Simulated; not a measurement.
# Ni2Sb2, r2SCAN: a self-consistent calculation at fixed positions

Program: an electronic-structure code (development build), plane waves with its own PAW datasets. The cell is a known structure type with other elements put in, at an estimated volume. It was generated, and needn't be a real material.

## Input

Lengths are in Å, energies in eV and positions fractional. Keys for the starting density, mixing and convergence are left out.

```yaml
crystal:
  lattice:
    - [5.42433752, 2.71216876, 2.71216876]
    - [2.71216876, 5.42433752, 2.71216876]
    - [2.71216876, 2.71216876, 5.42433752]
  atoms:
    - { symbol: Ni, position: [0.0, 0.0, 0.0], spin: 3.0 }
    - { symbol: Ni, position: [0.5, 0.5, 0.5], spin: -3.0 }
    - { symbol: Sb, position: [0.25, 0.25, 0.25] }
    - { symbol: Sb, position: [0.75, 0.75, 0.75] }
kpoints:
  mp_grid: { grid: [6, 6, 6], shift: [0.0, 0.0, 0.0] }
magnetization:
  spin_polarized: true
scf:
  occupations: { method: fermi_dirac, width: 0.0758 }
hamiltonian:
  pseudopotentials: { kind: paw }
  xc: r2scan
basis:
  ecutwfc: 500
```

## Result

- Free energy: -24688.3719 eV per cell, -6172.0930 eV per atom (its zero depends on the PAW datasets)
- Energy extrapolated to zero smearing: -24688.3418 eV per cell
- Valence electrons: 66
- k-points at the start of the run: 32
- Spin: collinear, with every site's spin moment under 0.01 μB

Electrons near each atom are the smooth valence density's integral over a sphere (radii in Å: Ni 1.38, Sb 1.40). The spheres may overlap, only waves up to 11 Å⁻¹ are summed, and the values aren't ionic charges.

| Atom | Electrons |
|---|---|
| Ni 1 | 17.52 |
| Ni 2 | 17.52 |
| Sb 3 | 13.13 |
| Sb 4 | 13.13 |

Long-wave Fourier components of the smooth valence density, as its integral over the cell times exp(-iG·r), in electrons:

| h k l | d, Å | Re | Im |
|---|---|---|---|
| 0 1 1 | 3.132 | 9.51 | 0.00 |
| 1 0 1 | 3.132 | 9.51 | 0.00 |
| 1 1 0 | 3.132 | 9.51 | 0.00 |
| 2 2 2 | 3.132 | 9.51 | 0.00 |
| 1 2 1 | 2.712 | 42.0 | 0.00 |
| 1 1 2 | 2.712 | 42.0 | 0.00 |
| 2 1 1 | 2.712 | 42.0 | 0.00 |
| 1 0 -1 | 1.918 | 31.4 | 0.00 |
| 2 3 3 | 1.918 | 31.4 | 0.00 |
| 0 1 -1 | 1.918 | 31.4 | 0.00 |
| 1 -1 0 | 1.918 | 31.4 | 0.00 |
| 3 2 3 | 1.918 | 31.4 | 0.00 |
| 3 3 2 | 1.918 | 31.4 | 0.00 |
| 1 3 2 | 1.635 | 8.41 | 0.00 |

This state isn't known to be the ground state.
